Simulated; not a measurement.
# Ba2O6NaOs, r2SCAN: a self-consistent calculation at fixed positions

Program: an electronic-structure code (development build), plane waves with its own PAW datasets. The cell is strained, with displaced atoms. It was generated, and needn't be a real material.

## Input

Lengths are in Å, energies in eV and positions fractional. Keys for the starting density, mixing and convergence are left out.

```yaml
crystal:
  lattice:
    - [-0.08473, 4.251887, 4.36502]
    - [4.104759, 0.106685, 4.173605]
    - [4.132986, 4.088699, 0.078458]
  atoms:
    - { symbol: Ba, position: [0.240722, 0.248742, 0.249078] }
    - { symbol: Ba, position: [0.759591, 0.74506, 0.75764] }
    - { symbol: O, position: [0.770911, 0.246771, 0.224553] }
    - { symbol: O, position: [0.23263, 0.783515, 0.224158] }
    - { symbol: O, position: [0.235234, 0.761848, 0.783396] }
    - { symbol: O, position: [0.775083, 0.230318, 0.795555] }
    - { symbol: O, position: [0.243309, 0.218813, 0.752859] }
    - { symbol: O, position: [0.762433, 0.759719, 0.236531] }
    - { symbol: Na, position: [0.504122, 0.471328, 0.529911] }
    - { symbol: Os, position: [0.008062, 0.002298, 0.998372] }
kpoints:
  mp_grid: { grid: [4, 4, 4], shift: [0.5, 0.0, 0.0] }
magnetization:
  spin_polarized: false
scf:
  occupations: { method: fermi_dirac, width: 0.046 }
  lower_state_search: "off"
hamiltonian:
  pseudopotentials: { kind: paw }
  xc: r2scan
basis:
  ecutwfc: 500
```

## Result

- Free energy: -28232.3638 eV per cell, -2823.2364 eV per atom (its zero depends on the PAW datasets)
- Energy extrapolated to zero smearing: -28232.3425 eV per cell
- Valence electrons: 81
- k-points at the start of the run: 32
- Spin: not polarised

Electrons near each atom are the smooth valence density's integral over a sphere (radii in Å: Ba 1.40, O 0.95, Na 1.40, Os 1.40). The spheres may overlap, only waves up to 11 Å⁻¹ are summed, and the values aren't ionic charges.

| Atom | Electrons |
|---|---|
| Ba 1 | 7.34 |
| Ba 2 | 7.34 |
| O 3 | 5.68 |
| O 4 | 5.72 |
| O 5 | 5.71 |
| O 6 | 5.78 |
| O 7 | 5.71 |
| O 8 | 5.63 |
| Na 9 | 8.66 |
| Os 10 | 15.95 |

Long-wave Fourier components of the smooth valence density, as the integral over the cell of the density times exp(-iG·r), in electrons:

| h k l | d, Å | Re | Im |
|---|---|---|---|
| 1 0 0 | 4.981 | 8.66 | -0.45 |
| 1 1 1 | 4.849 | 8.35 | -0.64 |
| 0 0 1 | 4.728 | 9.74 | 1.28 |
| 0 1 0 | 4.688 | 7.96 | -1.51 |
| 1 1 0 | 4.222 | 18.4 | -1.52 |
| 0 1 1 | 4.160 | 18.5 | 0.40 |
| 1 0 1 | 4.110 | 19.1 | -1.26 |
| 2 1 1 | 3.045 | 14.1 | -1.45 |
| 1 0 -1 | 3.003 | 13.5 | 1.44 |
| 1 -1 0 | 2.942 | 13.2 | -2.80 |
| 1 2 1 | 2.925 | 13.0 | -1.48 |
| 1 1 2 | 2.906 | 13.7 | 1.42 |
| 0 1 -1 | 2.855 | 12.6 | 1.95 |
| 2 1 0 | 2.606 | 0.93 | -1.90 |

This state isn't known to be the ground state.
